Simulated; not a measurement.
# Ta2Ni2O8, r2SCAN: a self-consistent calculation at fixed positions

Program: an electronic-structure code (development build), plane waves with its own PAW datasets. The cell is a known structure type with other elements put in, at an estimated volume. It was generated, and needn't be a real material.

## Input

Lengths are in Å, energies in eV and positions fractional. Keys for the starting density, mixing and convergence are left out.

```yaml
crystal:
  lattice:
    - [0.0, 3.6876001, 0.0]
    - [5.92545406, -1.84379955, 0.0]
    - [1.9189971, 0.0, -5.998542]
  atoms:
    - { symbol: Ta, position: [0.1055, 0.211, 0.7673] }
    - { symbol: Ta, position: [0.8945, 0.789, 0.2327] }
    - { symbol: Ni, position: [0.1996, 0.3992, 0.1824] }
    - { symbol: Ni, position: [0.8004, 0.6008, 0.8176] }
    - { symbol: O, position: [0.141, 0.282, 0.474] }
    - { symbol: O, position: [0.859, 0.718, 0.526] }
    - { symbol: O, position: [0.262, 0.524, 0.86] }
    - { symbol: O, position: [0.738, 0.476, 0.14] }
    - { symbol: O, position: [0.058, 0.116, 0.134] }
    - { symbol: O, position: [0.942, 0.884, 0.866] }
    - { symbol: O, position: [0.64, 0.28, 0.8] }
    - { symbol: O, position: [0.36, 0.72, 0.2] }
kpoints:
  mp_grid: { grid: [5, 3, 3], shift: [0.5, 0.5, 0.0] }
magnetization:
  spin_polarized: false
scf:
  occupations: { method: fermi_dirac }
  lower_state_search: "off"
hamiltonian:
  pseudopotentials: { kind: paw }
  xc: r2scan
basis:
  ecutwfc: 500
```

## Result

- Free energy: -36131.7332 eV per cell, -3010.9778 eV per atom (its zero depends on the PAW datasets)
- Energy extrapolated to zero smearing: -36131.6603 eV per cell
- Valence electrons: 110
- k-points at the start of the run: 23
- Spin: not polarised

Electrons near each atom are the smooth valence density's integral over a sphere (radii in Å: Ta 1.40, Ni 1.38, O 0.95). The spheres may overlap, only waves up to 11 Å⁻¹ are summed, and the values aren't ionic charges.

| Atom | Electrons |
|---|---|
| Ta 1 | 12.53 |
| Ta 2 | 12.53 |
| Ni 3 | 19.22 |
| Ni 4 | 19.22 |
| O 5 | 5.90 |
| O 6 | 5.90 |
| O 7 | 5.80 |
| O 8 | 5.80 |
| O 9 | 5.90 |
| O 10 | 5.90 |
| O 11 | 5.94 |
| O 12 | 5.94 |

Long-wave Fourier components of the smooth valence density, as its integral over the cell times exp(-iG·r), in electrons:

| h k l | d, Å | Re | Im |
|---|---|---|---|
| 0 0 1 | 5.998 | 22.8 | 0.00 |
| 0 1 0 | 5.644 | -28.2 | 0.00 |
| 0 1 1 | 4.928 | -6.85 | 0.00 |
| 0 1 -1 | 3.599 | -9.89 | 0.00 |
| 1 0 0 | 3.505 | 29.1 | 0.00 |
| 1 -1 0 | 3.505 | 29.1 | 0.00 |
| 1 0 1 | 3.159 | -16.4 | 0.00 |
| 1 -1 -1 | 3.159 | -16.4 | 0.00 |
| 0 1 2 | 3.063 | 3.30 | 0.00 |
| 0 0 2 | 2.999 | -31.6 | 0.00 |
| 0 2 1 | 2.919 | 35.3 | 0.00 |
| 1 0 -1 | 2.909 | 20.6 | 0.00 |
| 1 -1 1 | 2.909 | 20.6 | 0.00 |
| 0 2 0 | 2.822 | -9.76 | 0.00 |

This state isn't known to be the ground state.
